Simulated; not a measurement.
# Ni4Si2O8, PBE: a self-consistent calculation at fixed positions

Program: an electronic-structure code (development build), plane waves with its own PAW datasets. The cell is strained, with displaced atoms. It was generated, and needn't be a real material.

## Input

Lengths are in Å, energies in eV and positions fractional. Keys for the starting density, mixing and convergence are left out.

```yaml
crystal:
  lattice:
    - [0.030264, 4.194188, 4.085466]
    - [3.956464, -0.040382, 4.156112]
    - [3.919854, 4.228224, -0.003772]
  atoms:
    - { symbol: Ni, position: [0.616865, 0.64877, 0.623478] }
    - { symbol: Ni, position: [0.134556, 0.642389, 0.624299] }
    - { symbol: Ni, position: [0.615638, 0.625673, 0.123515] }
    - { symbol: Ni, position: [0.626207, 0.175034, 0.58587] }
    - { symbol: Si, position: [0.014661, 0.984721, 0.963795] }
    - { symbol: Si, position: [0.246002, 0.25559, 0.247349] }
    - { symbol: O, position: [0.366979, 0.372766, 0.388748] }
    - { symbol: O, position: [0.383014, 0.845907, 0.890974] }
    - { symbol: O, position: [0.400414, 0.349446, 0.890255] }
    - { symbol: O, position: [0.863366, 0.356063, 0.888294] }
    - { symbol: O, position: [0.885512, 0.333804, 0.422232] }
    - { symbol: O, position: [0.855378, 0.924135, 0.881627] }
    - { symbol: O, position: [0.362589, 0.891418, 0.340147] }
    - { symbol: O, position: [0.852948, 0.894607, 0.345561] }
kpoints:
  mp_grid: { grid: [4, 4, 4], shift: [0.5, 0.0, 0.0] }
magnetization:
  spin_polarized: false
scf:
  occupations: { method: fermi_dirac }
  lower_state_search: "off"
hamiltonian:
  pseudopotentials: { kind: paw }
  xc: pbe
basis:
  ecutwfc: 420
```

## Result

- Free energy: -29165.2378 eV per cell, -2083.2313 eV per atom (its zero depends on the PAW datasets)
- Energy extrapolated to zero smearing: -29164.9458 eV per cell
- Valence electrons: 128
- k-points at the start of the run: 32
- Spin: not polarised

Electrons near each atom are the smooth valence density's integral over a sphere (radii in Å: Ni 1.38, Si 1.40, O 0.95). The spheres may overlap, only waves up to 11 Å⁻¹ are summed, and the values aren't ionic charges.

| Atom | Electrons |
|---|---|
| Ni 1 | 17.93 |
| Ni 2 | 17.57 |
| Ni 3 | 17.89 |
| Ni 4 | 18.31 |
| Si 5 | 6.43 |
| Si 6 | 5.63 |
| O 7 | 5.74 |
| O 8 | 5.77 |
| O 9 | 5.78 |
| O 10 | 5.69 |
| O 11 | 5.83 |
| O 12 | 5.92 |
| O 13 | 5.76 |
| O 14 | 5.69 |

Long-wave Fourier components of the smooth valence density, as its integral over the cell times exp(-iG·r), in electrons:

| h k l | d, Å | Re | Im |
|---|---|---|---|
| 0 1 0 | 4.775 | -17.8 | 16.7 |
| 1 1 1 | 4.716 | -18.8 | -16.5 |
| 0 0 1 | 4.715 | -20.9 | 16.5 |
| 1 0 0 | 4.667 | -23.1 | 19.4 |
| 1 0 1 | 4.231 | 0.36 | 1.25 |
| 1 1 0 | 4.122 | 9.81 | -0.67 |
| 0 1 1 | 3.923 | 0.55 | 0.32 |
| 0 1 -1 | 2.979 | 3.26 | 7.07 |
| 2 1 1 | 2.926 | 1.23 | 7.71 |
| 1 -1 0 | 2.878 | 1.57 | 2.33 |
| 1 1 2 | 2.875 | 1.01 | 1.32 |
| 1 2 1 | 2.865 | 2.93 | 8.75 |
| 1 0 -1 | 2.818 | 0.93 | -2.15 |
| 1 -1 1 | 2.544 | 20.5 | -14.1 |

This state isn't known to be the ground state.
